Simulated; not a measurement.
# Se2Sr2Cu2, a composed functional: a self-consistent calculation at fixed positions

Program: an electronic-structure code (development build), plane waves with its own PAW datasets. The cell is a known structure type with other elements put in, then strained and with its atoms displaced. It was generated, and needn't be a real material.

## Input

Lengths are in Å, energies in eV and positions fractional. Keys for the starting density, mixing and convergence are left out.

```yaml
crystal:
  lattice:
    - [4.372534, -0.03776, 0.00072]
    - [-0.03776, 4.372586, 0.013638]
    - [0.001197, 0.022685, 7.286287]
  atoms:
    - { symbol: Se, position: [0.197425, 0.191779, 0.697994] }
    - { symbol: Se, position: [0.752013, 0.82278, 0.262901] }
    - { symbol: Sr, position: [0.240157, 0.252269, 0.141828] }
    - { symbol: Sr, position: [0.682123, 0.78543, 0.870149] }
    - { symbol: Cu, position: [0.709819, 0.259058, 0.494878], spin: 1.0 }
    - { symbol: Cu, position: [0.297649, 0.80862, 0.425247], spin: 1.0 }
kpoints:
  mp_grid: { grid: [3, 3, 2], shift: [0, 0, 0] }
magnetization:
  spin_polarized: true
scf:
  occupations: { method: fermi_dirac, width: 0.019 }
hamiltonian:
  pseudopotentials: { kind: paw }
  xc:
    exchange: pbe
    correlation: pbe
    exx: { coeff: 0.41, omega: 0.233 }
basis:
  ecutwfc: 420
```

## Result

The hybrid ran on the mesh above. Its free energy and density were then corrected to a 4×4×3 mesh, by adding the change that a PBE run showed between the two meshes.

- Free energy: -31290.8819 eV per cell, -5215.1470 eV per atom (its zero depends on the PAW datasets)
- Valence electrons: 90
- k-points at the start of the run: 10
- Spin: collinear
- Total spin moment of the cell: about 0.0 μB

Electrons near each atom are the smooth valence density's integral over a sphere (radii in Å: Se 1.40, Sr 1.40, Cu 1.40). The spheres may overlap, only waves up to 11 Å⁻¹ are summed, and the values aren't ionic charges. The spin moments are the program's own, from other spheres that don't overlap.

| Atom | Electrons | Spin moment, μB |
|---|---|---|
| Se 1 | 15.06 | -0.01 |
| Se 2 | 15.22 | 0.01 |
| Sr 3 | 8.10 | -0.01 |
| Sr 4 | 8.09 | -0.01 |
| Cu 5 | 18.35 | -0.01 |
| Cu 6 | 18.50 | 0.01 |

Long-wave Fourier components of the smooth valence density, as its integral over the cell times exp(-iG·r), in electrons:

| h k l | d, Å | Re | Im |
|---|---|---|---|
| 0 0 1 | 7.286 | -28.9 | -9.88 |
| 1 0 0 | 4.372 | -6.89 | 0.32 |
| 0 1 0 | 4.372 | 17.0 | -1.77 |
| 0 1 1 | 3.759 | 14.3 | 2.91 |
| 1 0 1 | 3.750 | 14.2 | 4.81 |
| 1 0 -1 | 3.748 | -3.27 | -3.01 |
| 0 1 -1 | 3.739 | -24.8 | 8.54 |
| 0 0 2 | 3.643 | 1.92 | 8.39 |
| 1 -1 0 | 3.119 | 0.71 | 2.09 |
| 1 1 0 | 3.065 | -1.44 | -9.53 |
| 1 -1 -1 | 2.871 | 24.7 | 0.43 |
| 1 -1 1 | 2.863 | 29.9 | 13.5 |
| 1 1 1 | 2.830 | -18.5 | 2.62 |
| 1 1 -1 | 2.821 | -33.6 | 9.70 |

This state isn't known to be the ground state.
